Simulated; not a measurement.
# Te6CdPd, HSE06: a self-consistent calculation at fixed positions

Program: an electronic-structure code (development build), plane waves with its own PAW datasets. The cell is a known structure type with other elements put in, at an estimated volume. It was generated, and needn't be a real material.

## Input

Lengths are in Å, energies in eV and positions fractional. Keys for the starting density, mixing and convergence are left out.

```yaml
crystal:
  lattice:
    - [6.746182, 0.0, 0.0]
    - [-3.373091, 5.842366, 0.0]
    - [-3.373091, 1.947455, 6.369923]
  atoms:
    - { symbol: Te, position: [0.25, 0.083, 0.751] }
    - { symbol: Te, position: [0.917, 0.416, 0.751] }
    - { symbol: Te, position: [0.584, 0.75, 0.751] }
    - { symbol: Te, position: [0.75, 0.917, 0.249] }
    - { symbol: Te, position: [0.083, 0.584, 0.249] }
    - { symbol: Te, position: [0.416, 0.25, 0.249] }
    - { symbol: Cd, position: [0.5, 0.5, 0.5] }
    - { symbol: Pd, position: [0.0, 0.0, 0.0] }
kpoints:
  mp_grid: { grid: [2, 2, 2], shift: [0, 0, 0] }
magnetization:
  spin_polarized: false
scf:
  occupations: { method: fermi_dirac, width: 0.0311 }
hamiltonian:
  pseudopotentials: { kind: paw }
  xc: hse06
basis:
  ecutwfc: 420
```

## Result

The hybrid ran on the mesh above. Its free energy and density were then corrected to a 3×3×3 mesh, by adding the change that a PBE run showed between the two meshes.

- Free energy: -57136.8720 eV per cell, -7142.1090 eV per atom (its zero depends on the PAW datasets)
- Valence electrons: 134
- k-points at the start of the run: 4
- Spin: not polarised

Electrons near each atom are the smooth valence density's integral over a sphere (radii in Å: Te 1.40, Cd 1.40, Pd 1.40). The spheres may overlap, only waves up to 11 Å⁻¹ are summed, and the values aren't ionic charges.

| Atom | Electrons |
|---|---|
| Te 1 | 13.92 |
| Te 2 | 13.92 |
| Te 3 | 13.92 |
| Te 4 | 13.92 |
| Te 5 | 13.92 |
| Te 6 | 13.92 |
| Cd 7 | 18.98 |
| Pd 8 | 17.31 |

Long-wave Fourier components of the smooth valence density, as its integral over the cell times exp(-iG·r), in electrons:

| h k l | d, Å | Re | Im |
|---|---|---|---|
| 0 0 1 | 6.370 | -1.31 | 0.00 |
| 0 1 0 | 5.587 | -1.73 | 0.00 |
| 1 0 0 | 5.587 | -1.73 | 0.00 |
| 1 -1 -1 | 5.587 | -1.73 | 0.00 |
| 0 1 1 | 4.984 | 32.1 | 0.00 |
| 1 0 -1 | 4.984 | 32.1 | 0.00 |
| 1 -1 0 | 4.984 | 32.1 | 0.00 |
| 0 1 -1 | 3.698 | 28.4 | 0.00 |
| 1 0 1 | 3.698 | 28.4 | 0.00 |
| 1 -1 -2 | 3.698 | 28.4 | 0.00 |
| 1 1 0 | 3.373 | -3.59 | 0.00 |
| 1 -2 -1 | 3.373 | -3.59 | 0.00 |
| 2 -1 -1 | 3.373 | -3.59 | 0.00 |
| 1 0 -2 | 3.198 | -1.87 | 0.00 |

This state isn't known to be the ground state.
